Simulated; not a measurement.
# In6Tb2, PBE: a self-consistent calculation at fixed positions

Program: an electronic-structure code (development build), plane waves with its own PAW datasets. The cell matches entry 2310952 of the Crystallography Open Database, at 0.962 times its volume per atom.

## Input

Lengths are in Å, energies in eV and positions fractional. Keys for the starting density, mixing and convergence are left out.

```yaml
crystal:
  lattice:
    - [4.53090972, 0.0, 0.0]
    - [0.0, 9.06181945, 0.0]
    - [0.0, 0.0, 4.53090972]
  atoms:
    - { symbol: In, position: [0.0, 0.25, 0.5] }
    - { symbol: In, position: [0.0, 0.75, 0.5] }
    - { symbol: In, position: [0.5, 0.0, 0.5] }
    - { symbol: In, position: [0.5, 0.5, 0.5] }
    - { symbol: In, position: [0.5, 0.25, 0.0] }
    - { symbol: In, position: [0.5, 0.75, 0.0] }
    - { symbol: Tb, position: [0.0, 0.0, 0.0], spin: 6.0 }
    - { symbol: Tb, position: [0.0, 0.5, 0.0], spin: -6.0 }
kpoints:
  mp_grid: { grid: [4, 2, 4], shift: [0.0, 0.5, 0.0] }
magnetization:
  spin_polarized: true
scf:
  occupations: { method: fermi_dirac }
hamiltonian:
  pseudopotentials: { kind: paw }
  xc: pbe
basis:
  ecutwfc: 420
```

## Result

- Free energy: -53477.9487 eV per cell, -6684.7436 eV per atom (its zero depends on the PAW datasets)
- Energy extrapolated to zero smearing: -53477.7515 eV per cell
- Valence electrons: 116
- k-points at the start of the run: 6
- Spin: collinear
- Total spin moment of the cell: about 0.0 μB

Electrons near each atom are the smooth valence density's integral over a sphere (radii in Å: In 1.40, Tb 1.40). The spheres may overlap, only waves up to 11 Å⁻¹ are summed, and the values aren't ionic charges. The spin moments are the program's own, from other spheres that don't overlap.

| Atom | Electrons | Spin moment, μB |
|---|---|---|
| In 1 | 11.54 | 0.00 |
| In 2 | 11.54 | 0.00 |
| In 3 | 11.54 | -0.02 |
| In 4 | 11.54 | 0.02 |
| In 5 | 11.54 | 0.00 |
| In 6 | 11.54 | 0.00 |
| Tb 7 | 16.85 | 5.85 |
| Tb 8 | 16.85 | -5.85 |

Long-wave Fourier components of the smooth valence density, as its integral over the cell times exp(-iG·r), in electrons:

| h k l | d, Å | Re | Im |
|---|---|---|---|
| 0 2 0 | 4.531 | 9.68 | 0.00 |
| 0 0 1 | 4.531 | 9.68 | 0.00 |
| 1 0 0 | 4.531 | 9.68 | 0.00 |
| 0 2 1 | 3.204 | 8.10 | 0.00 |
| 0 2 -1 | 3.204 | 8.10 | 0.00 |
| 1 2 0 | 3.204 | 8.10 | 0.00 |
| 1 -2 0 | 3.204 | 8.10 | 0.00 |
| 1 0 1 | 3.204 | 8.10 | 0.00 |
| 1 0 -1 | 3.204 | 8.10 | 0.00 |
| 1 2 1 | 2.616 | 60.1 | 0.00 |
| 1 2 -1 | 2.616 | 60.1 | 0.00 |
| 1 -2 1 | 2.616 | 60.1 | 0.00 |
| 1 -2 -1 | 2.616 | 60.1 | 0.00 |
| 0 4 0 | 2.265 | 51.2 | 0.00 |

This state isn't known to be the ground state. An open f shell has many self-consistent states, and a run often ends in a higher one.
